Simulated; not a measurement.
# O2, r2SCAN: a self-consistent calculation at fixed positions

Program: an electronic-structure code (development build), plane waves with its own PAW datasets. The system is an isolated atom, molecule or cluster in a periodic box.

## Input

Lengths are in Å, energies in eV and positions fractional. Keys for the starting density, mixing and convergence are left out.

```yaml
crystal:
  lattice:
    - [9.602402, 0.0, 0.0]
    - [0.0, 11.523974, 0.0]
    - [0.0, 0.0, 12.28843]
  atoms:
    - { symbol: O, position: [0.236669, 0.047819, 0.955746] }
    - { symbol: O, position: [0.252722, 0.958513, 0.907187] }
kpoints:
  mp_grid: { grid: [1, 1, 1], shift: [0.0, 0.0, 0.0] }
magnetization:
  spin_polarized: false
scf:
  occupations: { method: fermi_dirac }
  lower_state_search: "off"
hamiltonian:
  pseudopotentials: { kind: paw }
  xc: r2scan
basis:
  ecutwfc: 500
```

## Result

- Free energy: -1130.5468 eV per cell, -565.2734 eV per atom (its zero depends on the PAW datasets)
- Energy extrapolated to zero smearing: -1130.4082 eV per cell
- Valence electrons: 12
- k-points at the start of the run: 1
- Spin: not polarised

Electrons near each atom are the smooth valence density's integral over a sphere (radii in Å: O 0.95). The spheres may overlap, only waves up to 11 Å⁻¹ are summed, and the values aren't ionic charges.

| Atom | Electrons |
|---|---|
| O 1 | 5.93 |
| O 2 | 5.93 |

Long-wave Fourier components of the smooth valence density, as its integral over the cell times exp(-iG·r), in electrons:

| h k l | d, Å | Re | Im |
|---|---|---|---|
| 0 0 1 | 12.288 | 10.5 | 4.84 |
| 0 1 0 | 11.524 | 11.2 | -0.22 |
| 1 0 0 | 9.602 | 0.39 | -11.5 |
| 0 1 1 | 8.406 | 9.49 | 4.13 |
| 0 1 -1 | 8.406 | 10.2 | -4.94 |
| 1 0 1 | 7.566 | 5.04 | -10.1 |
| 1 0 -1 | 7.566 | -4.29 | -10.2 |
| 1 1 0 | 7.377 | 0.15 | -11.0 |
| 1 -1 0 | 7.377 | 0.57 | -10.6 |
| 1 1 1 | 6.325 | 4.39 | -9.23 |
| 1 1 -1 | 6.325 | -4.46 | -10.1 |
| 1 -1 1 | 6.325 | 5.05 | -9.61 |
| 1 -1 -1 | 6.325 | -3.59 | -9.05 |
| 0 0 2 | 6.144 | 6.82 | 7.94 |

This state isn't known to be the ground state.
